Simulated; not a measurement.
# N2C5OH6, BLYP: a self-consistent calculation at fixed positions

Program: an electronic-structure code (development build), plane waves with its own PAW datasets. The system is an isolated atom, molecule or cluster in a periodic box.

## Input

Lengths are in Å, energies in eV and positions fractional. Keys for the starting density, mixing and convergence are left out.

```yaml
crystal:
  lattice:
    - [10.968171, 0.0, 0.0]
    - [0.0, 12.579818, 0.0]
    - [0.0, 0.0, 9.142174]
  atoms:
    - { symbol: "N", position: [0.565599055, 0.525646136, 0.467533678] }
    - { symbol: C, position: [0.520688556, 0.626356412, 0.458404199] }
    - { symbol: C, position: [0.399444256, 0.644655237, 0.497114877] }
    - { symbol: "N", position: [0.330702391, 0.56344115, 0.546887168] }
    - { symbol: C, position: [0.376616227, 0.464523993, 0.558664261] }
    - { symbol: C, position: [0.500597258, 0.44515211, 0.514251516] }
    - { symbol: C, position: [0.551731955, 0.331779455, 0.528639062] }
    - { symbol: O, position: [0.611361126, 0.306788666, 0.392235852] }
    - { symbol: H, position: [0.575357193, 0.689570041, 0.418818993] }
    - { symbol: H, position: [0.361502335, 0.72077997, 0.491295714] }
    - { symbol: H, position: [0.320248207, 0.398737448, 0.595449068] }
    - { symbol: H, position: [0.480343706, 0.27922003, 0.545764811] }
    - { symbol: H, position: [0.618550699, 0.329440105, 0.61578754] }
    - { symbol: H, position: [0.679751793, 0.356109183, 0.38421246] }
kpoints:
  mp_grid: { grid: [1, 1, 1], shift: [0.0, 0.0, 0.0] }
magnetization:
  spin_polarized: false
scf:
  occupations: { method: gaussian, width: 0.1906 }
  lower_state_search: "off"
hamiltonian:
  pseudopotentials: { kind: paw }
  xc: blyp
basis:
  ecutwfc: 420
```

## Result

- Free energy: -2693.0920 eV per cell, -192.3637 eV per atom (its zero depends on the PAW datasets)
- Energy extrapolated to zero smearing: -2693.0920 eV per cell
- Valence electrons: 42
- k-points at the start of the run: 1
- Spin: not polarised

Electrons near each atom are the smooth valence density's integral over a sphere (radii in Å: N 1.02, C 1.06, O 0.95, H 0.66). The spheres may overlap, only waves up to 11 Å⁻¹ are summed, and the values aren't ionic charges.

| Atom | Electrons |
|---|---|
| N 1 | 5.48 |
| C 2 | 4.79 |
| C 3 | 4.85 |
| N 4 | 5.42 |
| C 5 | 4.74 |
| C 6 | 4.86 |
| C 7 | 4.78 |
| O 8 | 5.93 |
| H 9 | 0.91 |
| H 10 | 0.94 |
| H 11 | 0.88 |
| H 12 | 0.96 |
| H 13 | 0.90 |
| H 14 | 1.03 |

Long-wave Fourier components of the smooth valence density, as its integral over the cell times exp(-iG·r), in electrons:

| h k l | d, Å | Re | Im |
|---|---|---|---|
| 0 1 0 | 12.580 | -28.4 | -3.85 |
| 1 0 0 | 10.968 | -32.2 | -1.46 |
| 0 0 1 | 9.142 | -36.9 | -1.70 |
| 1 1 0 | 8.267 | 29.2 | 6.79 |
| 1 -1 0 | 8.267 | 13.9 | 0.24 |
| 0 1 1 | 7.396 | 24.2 | 1.69 |
| 0 1 -1 | 7.396 | 26.5 | 2.67 |
| 1 0 1 | 7.023 | 34.0 | 4.05 |
| 1 0 -1 | 7.023 | 23.0 | 0.16 |
| 0 2 0 | 6.290 | 3.78 | 0.33 |
| 1 1 1 | 6.132 | -29.0 | -7.53 |
| 1 1 -1 | 6.132 | -22.4 | -3.38 |
| 1 -1 1 | 6.132 | -17.0 | 0.15 |
| 1 -1 -1 | 6.132 | -9.12 | -2.79 |

This state isn't known to be the ground state.
